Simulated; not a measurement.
# F6CoSn, PBE +U: a self-consistent calculation at fixed positions

Program: an electronic-structure code (development build), plane waves with its own PAW datasets. The cell is strained, with displaced atoms. It was generated, and needn't be a real material.

## Input

Lengths are in Å, energies in eV and positions fractional. Keys for the starting density, mixing and convergence are left out.

```yaml
crystal:
  lattice:
    - [5.40972, -0.022102, -0.027933]
    - [-2.724001, 4.676507, 0.037173]
    - [-0.012135, -3.086417, 4.737601]
  atoms:
    - { symbol: F, position: [0.424601, 0.254613, 0.243705] }
    - { symbol: F, position: [0.062737, 0.434979, 0.270101] }
    - { symbol: F, position: [0.801388, 0.804553, 0.226467] }
    - { symbol: F, position: [0.615441, 0.785375, 0.76641] }
    - { symbol: F, position: [0.995489, 0.596988, 0.758091] }
    - { symbol: F, position: [0.190861, 0.158156, 0.772174] }
    - { symbol: Co, position: [0.492585, 0.977822, 0.487857] }
    - { symbol: Sn, position: [0.034061, 0.026532, 0.013922] }
kpoints:
  mp_grid: { grid: [4, 5, 4], shift: [0.5, 0.0, 0.0] }
magnetization:
  spin_polarized: true
scf:
  occupations: { method: fermi_dirac }
hamiltonian:
  pseudopotentials: { kind: paw }
  xc: pbe
  hubbard:
    projectors: all-electron-ortho-atomic
    sites: [{ species: Co, l: d, u_eff: 4.62 }]
basis:
  ecutwfc: 420
```

## Result

- Free energy: -15997.8123 eV per cell, -1999.7265 eV per atom (its zero depends on the PAW datasets)
- Energy extrapolated to zero smearing: -15997.8123 eV per cell
- Valence electrons: 73
- k-points at the start of the run: 40
- Spin: collinear
- Total spin moment of the cell: about 3.0 μB

Electrons near each atom are the smooth valence density's integral over a sphere (radii in Å: F 0.96, Co 1.39, Sn 1.40). The spheres may overlap, only waves up to 11 Å⁻¹ are summed, and the values aren't ionic charges. The spin moments are the program's own, from other spheres that don't overlap.

| Atom | Electrons | Spin moment, μB |
|---|---|---|
| F 1 | 6.74 | 0.01 |
| F 2 | 6.73 | 0.01 |
| F 3 | 6.66 | 0.01 |
| F 4 | 6.68 | 0.01 |
| F 5 | 6.70 | 0.01 |
| F 6 | 6.77 | 0.01 |
| Co 7 | 15.20 | 2.77 |
| Sn 8 | 13.25 | 0.00 |

Eigenvalues of the Hubbard occupation matrices (spin up; spin down):

- Co 7 3d: 1.00 1.00 1.00 1.00 1.00; 0.01 0.04 0.05 1.00 1.00

Long-wave Fourier components of the smooth valence density, as the integral over the cell of the density times exp(-iG·r), in electrons:

| h k l | d, Å | Re | Im |
|---|---|---|---|
| 0 0 1 | 4.753 | -1.52 | -1.94 |
| 1 -1 0 | 4.479 | 5.43 | 0.45 |
| 1 0 0 | 4.427 | 2.06 | -3.62 |
| 0 1 -1 | 4.421 | 5.00 | -4.12 |
| 0 1 0 | 3.921 | 18.7 | 1.93 |
| 1 0 -1 | 3.910 | 20.4 | -2.61 |
| 1 -1 1 | 3.897 | 24.0 | -2.91 |
| 1 -1 -1 | 2.859 | 22.8 | -1.50 |
| 1 0 1 | 2.827 | 20.5 | 1.24 |
| 0 1 -2 | 2.819 | 21.7 | -0.21 |
| 1 -2 1 | 2.706 | 6.18 | 1.11 |
| 2 -1 0 | 2.705 | 6.12 | 0.12 |
| 1 1 -1 | 2.687 | 5.45 | -0.85 |
| 0 1 1 | 2.444 | -8.95 | -0.68 |

This state isn't known to be the ground state.
